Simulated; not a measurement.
# Cl3V, r2SCAN: a self-consistent calculation at fixed positions

Program: an electronic-structure code (development build), plane waves with its own PAW datasets. The cell is a known structure type with other elements put in, then strained and with its atoms displaced. It was generated, and needn't be a real material.

## Input

Lengths are in Å, energies in eV and positions fractional. Keys for the starting density, mixing and convergence are left out.

```yaml
crystal:
  lattice:
    - [3.509397, -0.019047, 0.010634]
    - [-1.771193, 3.009658, 0.018224]
    - [0.026041, 0.066568, 8.468002]
  atoms:
    - { symbol: Cl, position: [0.003796, 0.007502, 0.99832] }
    - { symbol: Cl, position: [0.33654, 0.672347, 0.328981] }
    - { symbol: Cl, position: [0.672375, 0.338884, 0.662234] }
    - { symbol: V, position: [0.999716, 0.004816, 0.501543] }
kpoints:
  mp_grid: { grid: [6, 6, 2], shift: [0.5, 0.0, 0.0] }
magnetization:
  spin_polarized: false
scf:
  occupations: { method: fermi_dirac }
  lower_state_search: "off"
hamiltonian:
  pseudopotentials: { kind: paw }
  xc: r2scan
basis:
  ecutwfc: 500
```

## Result

- Free energy: -6170.5441 eV per cell, -1542.6360 eV per atom (its zero depends on the PAW datasets)
- Energy extrapolated to zero smearing: -6170.4471 eV per cell
- Valence electrons: 34
- k-points at the start of the run: 36
- Spin: not polarised

Electrons near each atom are the smooth valence density's integral over a sphere (radii in Å: Cl 1.28, V 1.40). The spheres may overlap, only waves up to 11 Å⁻¹ are summed, and the values aren't ionic charges.

| Atom | Electrons |
|---|---|
| Cl 1 | 5.96 |
| Cl 2 | 6.23 |
| Cl 3 | 6.28 |
| V 4 | 11.99 |

Long-wave Fourier components of the smooth valence density, as the integral over the cell of the density times exp(-iG·r), in electrons:

| h k l | d, Å | Re | Im |
|---|---|---|---|
| 0 0 1 | 8.467 | -11.8 | 0.00 |
| 0 0 2 | 4.234 | 10.2 | -0.34 |
| 1 -1 0 | 3.044 | 8.31 | 0.32 |
| 1 0 0 | 3.015 | 8.36 | 0.03 |
| 0 1 0 | 3.000 | 8.27 | -0.29 |
| 1 -1 -1 | 2.867 | -7.90 | -0.23 |
| 1 -1 1 | 2.862 | 1.68 | 0.15 |
| 1 0 1 | 2.852 | -7.95 | 0.02 |
| 0 1 1 | 2.842 | 1.63 | 0.15 |
| 1 0 -1 | 2.828 | 1.57 | -0.56 |
| 0 0 3 | 2.822 | 1.41 | 0.86 |
| 0 1 -1 | 2.814 | -7.82 | 0.17 |
| 1 -1 -2 | 2.474 | 14.5 | 0.14 |
| 1 0 2 | 2.471 | 14.5 | 0.00 |

This state isn't known to be the ground state.
